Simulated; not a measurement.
# Se2KGd, PBE: a self-consistent calculation at fixed positions

Program: an electronic-structure code (development build), plane waves with its own PAW datasets. The cell is a crystal's, with a point defect. It was generated, and needn't be a real material.

## Input

Lengths are in Å, energies in eV and positions fractional. Keys for the starting density, mixing and convergence are left out.

```yaml
crystal:
  lattice:
    - [4.2061, -0.007369, 0.002231]
    - [-2.109431, 3.580078, 0.017466]
    - [-2.10103, 1.235704, 7.752147]
  atoms:
    - { symbol: Se, position: [0.236698, 0.788816, 0.694576] }
    - { symbol: Se, position: [0.779219, 0.192012, 0.298319] }
    - { symbol: K, position: [0.533144, 0.52297, 0.505922] }
    - { symbol: Gd, position: [0.042972, 0.982279, 0.023228] }
kpoints:
  mp_grid: { grid: [5, 5, 3], shift: [0.5, 0.0, 0.0] }
magnetization:
  spin_polarized: false
scf:
  occupations: { method: fermi_dirac }
  lower_state_search: "off"
hamiltonian:
  pseudopotentials: { kind: paw }
  xc: pbe
basis:
  ecutwfc: 420
```

## Result

- Free energy: -21804.5321 eV per cell, -5451.1330 eV per atom (its zero depends on the PAW datasets)
- Energy extrapolated to zero smearing: -21804.0602 eV per cell
- Valence electrons: 59
- k-points at the start of the run: 38
- Spin: not polarised

Electrons near each atom are the smooth valence density's integral over a sphere (radii in Å: Se 1.40, K 1.40, Gd 1.40). The spheres may overlap, only waves up to 11 Å⁻¹ are summed, and the values aren't ionic charges.

| Atom | Electrons |
|---|---|
| Se 1 | 14.93 |
| Se 2 | 14.99 |
| K 3 | 8.09 |
| Gd 4 | 15.63 |

Long-wave Fourier components of the smooth valence density, as its integral over the cell times exp(-iG·r), in electrons:

| h k l | d, Å | Re | Im |
|---|---|---|---|
| 0 0 1 | 7.747 | -1.75 | -2.25 |
| 0 0 2 | 3.873 | -2.07 | -4.98 |
| 1 -1 -1 | 3.590 | 3.08 | -2.30 |
| 1 0 0 | 3.580 | 9.03 | -2.14 |
| 0 1 0 | 3.529 | 13.2 | 2.57 |
| 1 -1 0 | 3.462 | -4.89 | -2.36 |
| 1 0 -1 | 3.450 | -6.06 | -0.73 |
| 0 1 1 | 3.428 | -6.37 | -3.38 |
| 1 -1 -2 | 3.085 | 37.4 | -4.27 |
| 1 0 1 | 3.081 | 34.8 | -6.14 |
| 0 1 -1 | 3.032 | 33.2 | 2.83 |
| 1 -1 1 | 2.856 | 18.4 | -5.86 |
| 0 1 2 | 2.849 | 12.2 | -0.02 |
| 1 0 -2 | 2.848 | 15.6 | -0.13 |

This state isn't known to be the ground state.
